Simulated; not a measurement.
# Ce2H6O6, a composed functional: a self-consistent calculation at fixed positions

Program: an electronic-structure code (development build), plane waves with its own PAW datasets. The cell is a known structure type with other elements put in, at an estimated volume. It was generated, and needn't be a real material.

## Input

Lengths are in Å, energies in eV and positions fractional. Keys for the starting density, mixing and convergence are left out.

```yaml
crystal:
  lattice:
    - [6.442858, 0.0, 0.0]
    - [-3.221429, 5.579683, 0.0]
    - [0.0, 0.0, 3.666259]
  atoms:
    - { symbol: Ce, position: [0.33333, 0.66667, 0.25] }
    - { symbol: Ce, position: [0.66666, 0.33333, 0.75] }
    - { symbol: H, position: [0.29, 0.15, 0.25] }
    - { symbol: H, position: [0.14, 0.29, 0.75] }
    - { symbol: H, position: [0.85, 0.14, 0.25] }
    - { symbol: H, position: [0.71, 0.85, 0.75] }
    - { symbol: H, position: [0.86, 0.71, 0.25] }
    - { symbol: H, position: [0.15, 0.86, 0.75] }
    - { symbol: O, position: [0.3947, 0.3109, 0.25] }
    - { symbol: O, position: [0.0838, 0.3947, 0.75] }
    - { symbol: O, position: [0.6891, 0.0838, 0.25] }
    - { symbol: O, position: [0.6053, 0.6891, 0.75] }
    - { symbol: O, position: [0.9162, 0.6053, 0.25] }
    - { symbol: O, position: [0.3109, 0.9162, 0.75] }
kpoints:
  mp_grid: { grid: [3, 3, 5], shift: [0.0, 0.0, 0.5] }
magnetization:
  spin_polarized: false
scf:
  occupations: { method: cold, width: 0.1733 }
  lower_state_search: "off"
hamiltonian:
  pseudopotentials: { kind: paw }
  xc: { exchange: { pbe: 0.57, b88: 0.43 }, correlation: pbe }
basis:
  ecutwfc: 420
```

## Result

- Free energy: -16685.6837 eV per cell, -1191.8346 eV per atom (its zero depends on the PAW datasets)
- Energy extrapolated to zero smearing: -16685.6076 eV per cell
- Valence electrons: 66
- k-points at the start of the run: 9
- Spin: not polarised

Electrons near each atom are the smooth valence density's integral over a sphere (radii in Å: Ce 1.40, H 0.66, O 0.95). The spheres may overlap, only waves up to 11 Å⁻¹ are summed, and the values aren't ionic charges.

| Atom | Electrons |
|---|---|
| Ce 1 | 9.34 |
| Ce 2 | 9.34 |
| H 3 | 1.22 |
| H 4 | 1.22 |
| H 5 | 1.22 |
| H 6 | 1.22 |
| H 7 | 1.22 |
| H 8 | 1.22 |
| O 9 | 5.93 |
| O 10 | 5.93 |
| O 11 | 5.93 |
| O 12 | 5.93 |
| O 13 | 5.93 |
| O 14 | 5.93 |

Long-wave Fourier components of the smooth valence density, as its integral over the cell times exp(-iG·r), in electrons:

| h k l | d, Å | Re | Im |
|---|---|---|---|
| 0 1 0 | 5.580 | -10.7 | 0.00 |
| 1 0 0 | 5.580 | -10.7 | 0.00 |
| 1 -1 0 | 5.580 | -10.7 | 0.00 |
| 1 1 0 | 3.221 | -1.25 | 0.00 |
| 1 -2 0 | 3.221 | -1.25 | 0.00 |
| 2 -1 0 | 3.221 | -1.25 | 0.00 |
| 0 1 1 | 3.064 | 0.13 | 0.00 |
| 0 1 -1 | 3.064 | -0.13 | 0.00 |
| 1 0 1 | 3.064 | -0.13 | 0.00 |
| 1 0 -1 | 3.064 | 0.13 | 0.00 |
| 1 -1 1 | 3.064 | 0.13 | 0.00 |
| 1 -1 -1 | 3.064 | -0.13 | 0.00 |
| 0 2 0 | 2.790 | -5.47 | 0.00 |
| 2 0 0 | 2.790 | -5.47 | 0.00 |

This state isn't known to be the ground state.
